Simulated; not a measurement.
# As2Hg2Ba2, r2SCAN: a self-consistent calculation at fixed positions

Program: an electronic-structure code (development build), plane waves with its own PAW datasets. The cell is a known structure type with other elements put in, at an estimated volume. It was generated, and needn't be a real material.

## Input

Lengths are in Å, energies in eV and positions fractional. Keys for the starting density, mixing and convergence are left out.

```yaml
crystal:
  lattice:
    - [2.270482, 3.93259, 0.0]
    - [-2.270482, 3.93259, 0.0]
    - [0.0, 0.0, 10.053409]
  atoms:
    - { symbol: As, position: [0.3333, 0.3334, 0.25] }
    - { symbol: As, position: [0.6666, 0.6667, 0.75] }
    - { symbol: Hg, position: [0.3333, 0.3334, 0.75] }
    - { symbol: Hg, position: [0.6666, 0.6667, 0.25] }
    - { symbol: Ba, position: [0.0, 0.0, 0.0] }
    - { symbol: Ba, position: [0.0, 0.0, 0.5] }
kpoints:
  mp_grid: { grid: [5, 5, 2], shift: [0.0, 0.0, 0.0] }
magnetization:
  spin_polarized: false
scf:
  occupations: { method: fermi_dirac }
  lower_state_search: "off"
hamiltonian:
  pseudopotentials: { kind: paw }
  xc: r2scan
basis:
  ecutwfc: 500
```

## Result

- Free energy: -49318.1289 eV per cell, -8219.6881 eV per atom (its zero depends on the PAW datasets)
- Energy extrapolated to zero smearing: -49318.0689 eV per cell
- Valence electrons: 90
- k-points at the start of the run: 18
- Spin: not polarised

Electrons near each atom are the smooth valence density's integral over a sphere (radii in Å: As 1.40, Hg 1.40, Ba 1.40). The spheres may overlap, only waves up to 11 Å⁻¹ are summed, and the values aren't ionic charges.

| Atom | Electrons |
|---|---|
| As 1 | 14.09 |
| As 2 | 14.09 |
| Hg 3 | 18.74 |
| Hg 4 | 18.74 |
| Ba 5 | 7.35 |
| Ba 6 | 7.35 |

Long-wave Fourier components of the smooth valence density, as its integral over the cell times exp(-iG·r), in electrons:

| h k l | d, Å | Re | Im |
|---|---|---|---|
| 0 0 2 | 5.027 | -46.2 | 0.00 |
| 0 1 0 | 3.933 | -16.7 | 0.01 |
| 1 0 0 | 3.933 | -16.7 | -0.01 |
| 1 1 0 | 3.933 | -16.7 | 0.00 |
| 1 0 1 | 3.662 | 5.32 | 0.00 |
| 1 0 -1 | 3.662 | -5.32 | 0.00 |
| 0 1 1 | 3.662 | 5.32 | 0.00 |
| 0 1 -1 | 3.662 | -5.32 | 0.00 |
| 1 1 1 | 3.662 | -5.32 | 0.00 |
| 1 1 -1 | 3.662 | 5.32 | 0.00 |
| 0 1 2 | 3.097 | 30.3 | -0.01 |
| 0 1 -2 | 3.097 | 30.3 | -0.01 |
| 1 0 2 | 3.097 | 30.3 | 0.01 |
| 1 0 -2 | 3.097 | 30.3 | 0.01 |

This state isn't known to be the ground state.
